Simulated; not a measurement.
# Pb2Ho2, PBE: a self-consistent calculation at fixed positions

Program: an electronic-structure code (development build), plane waves with its own PAW datasets. The cell is a known structure type with other elements put in, then strained and with its atoms displaced. It was generated, and needn't be a real material.

## Input

Lengths are in Å, energies in eV and positions fractional. Keys for the starting density, mixing and convergence are left out.

```yaml
crystal:
  lattice:
    - [5.001733, -0.006612, 0.116849]
    - [-0.006612, 5.180919, 0.000732]
    - [0.102096, 0.00064, 4.245874]
  atoms:
    - { symbol: Pb, position: [0.018383, 0.988016, 0.982732] }
    - { symbol: Pb, position: [0.549473, 0.527766, 0.930153] }
    - { symbol: Ho, position: [0.029908, 0.512268, 0.483396] }
    - { symbol: Ho, position: [0.517017, 0.013065, 0.515162] }
kpoints:
  mp_grid: { grid: [4, 4, 4], shift: [0.0, 0.0, 0.0] }
magnetization:
  spin_polarized: false
scf:
  occupations: { method: fermi_dirac }
  lower_state_search: "off"
hamiltonian:
  pseudopotentials: { kind: paw }
  xc: pbe
basis:
  ecutwfc: 420
```

## Result

- Free energy: -46448.6981 eV per cell, -11612.1745 eV per atom (its zero depends on the PAW datasets)
- Energy extrapolated to zero smearing: -46448.0248 eV per cell
- Valence electrons: 70
- k-points at the start of the run: 36
- Spin: not polarised

Electrons near each atom are the smooth valence density's integral over a sphere (radii in Å: Pb 1.40, Ho 1.40). The spheres may overlap, only waves up to 11 Å⁻¹ are summed, and the values aren't ionic charges.

| Atom | Electrons |
|---|---|
| Pb 1 | 12.17 |
| Pb 2 | 12.18 |
| Ho 3 | 18.99 |
| Ho 4 | 18.99 |

Long-wave Fourier components of the smooth valence density, as its integral over the cell times exp(-iG·r), in electrons:

| h k l | d, Å | Re | Im |
|---|---|---|---|
| 0 1 0 | 5.181 | 0.13 | 2.69 |
| 1 0 0 | 4.997 | 0.24 | 0.69 |
| 0 0 1 | 4.242 | -13.6 | 5.22 |
| 1 -1 0 | 3.602 | -12.6 | -0.87 |
| 1 1 0 | 3.592 | -12.7 | 2.29 |
| 1 0 1 | 3.312 | -0.18 | -2.84 |
| 0 1 1 | 3.283 | 0.36 | 2.25 |
| 0 1 -1 | 3.282 | 1.26 | 1.62 |
| 1 0 -1 | 3.161 | 2.50 | 7.48 |
| 1 -1 1 | 2.793 | 39.2 | -0.15 |
| 1 1 1 | 2.789 | 38.9 | -5.55 |
| 1 -1 -1 | 2.701 | 36.7 | -7.33 |
| 1 1 -1 | 2.696 | 34.7 | -11.9 |
| 0 2 0 | 2.591 | 36.3 | -5.09 |

This state isn't known to be the ground state.
